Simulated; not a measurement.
# Fe4O4Cl4, PBE +U: a self-consistent calculation at fixed positions

Program: an electronic-structure code (development build), plane waves with its own PAW datasets. The cell matches entry 1010309 of the Crystallography Open Database, at 1.009 times its volume per atom.

## Input

Lengths are in Å, energies in eV and positions fractional. Keys for the starting density, mixing and convergence are left out.

```yaml
crystal:
  lattice:
    - [3.76134908, 7.97406004, 0.0]
    - [0.0, 7.97406004, 3.30998719]
    - [3.76134908, 0.0, 3.30998719]
  atoms:
    - { symbol: Fe, position: [0.2985, 0.7985, 0.7015] }
    - { symbol: Fe, position: [0.7985, 0.2985, 0.2015] }
    - { symbol: Fe, position: [0.2015, 0.7015, 0.2985] }
    - { symbol: Fe, position: [0.7015, 0.2015, 0.7985] }
    - { symbol: O, position: [0.4585, 0.4585, 0.5415] }
    - { symbol: O, position: [0.9585, 0.9585, 0.0415] }
    - { symbol: O, position: [0.0415, 0.0415, 0.4585] }
    - { symbol: O, position: [0.5415, 0.5415, 0.9585] }
    - { symbol: Cl, position: [0.1525, 0.1525, 0.8475] }
    - { symbol: Cl, position: [0.6525, 0.6525, 0.3475] }
    - { symbol: Cl, position: [0.3475, 0.3475, 0.1525] }
    - { symbol: Cl, position: [0.8475, 0.8475, 0.6525] }
kpoints:
  mp_grid: { grid: [4, 4, 4], shift: [0.0, 0.0, 0.0] }
magnetization:
  spin_polarized: true
scf:
  occupations: { method: fermi_dirac, width: 0.0691 }
hamiltonian:
  pseudopotentials: { kind: paw }
  xc: pbe
  hubbard:
    projectors: all-electron-ortho-atomic
    sites: [{ species: Fe, l: d, u_eff: 3.59 }]
basis:
  ecutwfc: 420
```

## Result

- Free energy: -24504.5196 eV per cell, -2042.0433 eV per atom (its zero depends on the PAW datasets)
- Energy extrapolated to zero smearing: -24504.5196 eV per cell
- Valence electrons: 116
- k-points at the start of the run: 36 (the crystal's symmetry wasn't imposed)
- Spin: collinear
- Total spin moment of the cell: about 0.0 μB

Electrons near each atom are the smooth valence density's integral over a sphere (radii in Å: Fe 1.40, O 0.95, Cl 1.28). The spheres may overlap, only waves up to 11 Å⁻¹ are summed, and the values aren't ionic charges. The spin moments are the program's own, from other spheres that don't overlap.

| Atom | Electrons | Spin moment, μB |
|---|---|---|
| Fe 1 | 15.85 | 3.66 |
| Fe 2 | 15.85 | -3.66 |
| Fe 3 | 15.85 | -3.66 |
| Fe 4 | 15.85 | 3.66 |
| O 5 | 5.74 | 0.00 |
| O 6 | 5.74 | 0.00 |
| O 7 | 5.74 | 0.00 |
| O 8 | 5.74 | 0.00 |
| Cl 9 | 6.26 | 0.00 |
| Cl 10 | 6.26 | 0.00 |
| Cl 11 | 6.26 | 0.00 |
| Cl 12 | 6.26 | 0.00 |

Long-wave Fourier components of the smooth valence density, as its integral over the cell times exp(-iG·r), in electrons:

| h k l | d, Å | Re | Im |
|---|---|---|---|
| 1 1 0 | 7.974 | 60.3 | 0.00 |
| 2 2 0 | 3.987 | 13.0 | 0.00 |
| 2 1 1 | 3.402 | 0.00 | -32.9 |
| 0 1 -1 | 3.402 | 0.00 | -32.9 |
| 1 0 -1 | 3.057 | 0.00 | 21.2 |
| 1 2 1 | 3.057 | 0.00 | 21.2 |
| 1 2 -1 | 2.736 | 0.00 | -17.8 |
| 3 2 1 | 2.736 | 0.00 | -17.8 |
| 3 3 0 | 2.658 | -0.70 | 0.00 |
| 2 1 -1 | 2.547 | 0.00 | 58.4 |
| 2 3 1 | 2.547 | 0.00 | 58.4 |
| 1 1 2 | 2.485 | -14.1 | 0.00 |
| 1 -1 0 | 2.485 | -14.1 | 0.00 |
| 0 0 2 | 2.372 | -21.6 | 0.00 |

This state isn't known to be the ground state.
